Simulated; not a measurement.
# CoBr2Ru2Si2Ce, PBE: a self-consistent calculation at fixed positions

Program: an electronic-structure code (development build), plane waves with its own PAW datasets. The cell is a stack of two films. It was generated, and needn't be a real material.

## Input

Lengths are in Å, energies in eV and positions fractional. Keys for the starting density, mixing and convergence are left out.

```yaml
crystal:
  lattice:
    - [3.982268, -0.099638, 0.051671]
    - [-1.836406, -6.149644, 0.034679]
    - [0.093997, -0.07089, 7.183385]
  atoms:
    - { symbol: Co, position: [0.135104, 0.834472, 0.335252] }
    - { symbol: Br, position: [0.659528, 0.931532, 0.097915] }
    - { symbol: Br, position: [0.930554, 0.492444, 0.157845] }
    - { symbol: Ru, position: [0.77873, 0.130167, 0.702161] }
    - { symbol: Ru, position: [0.332316, 0.298252, 0.967912] }
    - { symbol: Si, position: [0.557014, 0.774497, 0.495094] }
    - { symbol: Si, position: [0.393906, 0.33192, 0.631957] }
    - { symbol: Ce, position: [0.034339, 0.727477, 0.820576] }
kpoints:
  mp_grid: { grid: [5, 3, 3], shift: [0.0, 0.0, 0.0] }
magnetization:
  spin_polarized: false
scf:
  occupations: { method: fermi_dirac }
  lower_state_search: "off"
hamiltonian:
  pseudopotentials: { kind: paw }
  xc: pbe
basis:
  ecutwfc: 420
```

## Result

- Free energy: -30296.4202 eV per cell, -3787.0525 eV per atom (its zero depends on the PAW datasets)
- Energy extrapolated to zero smearing: -30296.2281 eV per cell
- Valence electrons: 83
- k-points at the start of the run: 23
- Spin: not polarised

Electrons near each atom are the smooth valence density's integral over a sphere (radii in Å: Co 1.39, Br 1.40, Ru 1.40, Si 1.40, Ce 1.40). The spheres may overlap, only waves up to 11 Å⁻¹ are summed, and the values aren't ionic charges.

| Atom | Electrons |
|---|---|
| Co 1 | 16.57 |
| Br 2 | 6.10 |
| Br 3 | 6.16 |
| Ru 4 | 15.04 |
| Ru 5 | 14.90 |
| Si 6 | 3.36 |
| Si 7 | 3.40 |
| Ce 8 | 9.30 |

Long-wave Fourier components of the smooth valence density, as its integral over the cell times exp(-iG·r), in electrons:

| h k l | d, Å | Re | Im |
|---|---|---|---|
| 0 0 1 | 7.181 | 8.66 | 5.86 |
| 0 1 0 | 6.193 | 10.5 | 1.38 |
| 0 1 1 | 4.734 | 8.71 | -11.2 |
| 0 1 -1 | 4.647 | -27.4 | -12.7 |
| 1 0 0 | 3.843 | 10.2 | -5.91 |
| 1 -1 0 | 3.734 | -4.44 | -8.76 |
| 0 0 2 | 3.590 | -7.95 | 6.46 |
| 1 0 1 | 3.432 | -17.9 | -8.71 |
| 1 0 -1 | 3.346 | 6.31 | 0.08 |
| 1 -1 1 | 3.337 | -2.38 | 2.50 |
| 1 -1 -1 | 3.288 | 22.7 | -1.14 |
| 0 1 2 | 3.131 | -22.4 | -8.42 |
| 0 2 0 | 3.096 | -16.6 | 9.40 |
| 0 1 -2 | 3.081 | 4.95 | -9.86 |

This state isn't known to be the ground state.
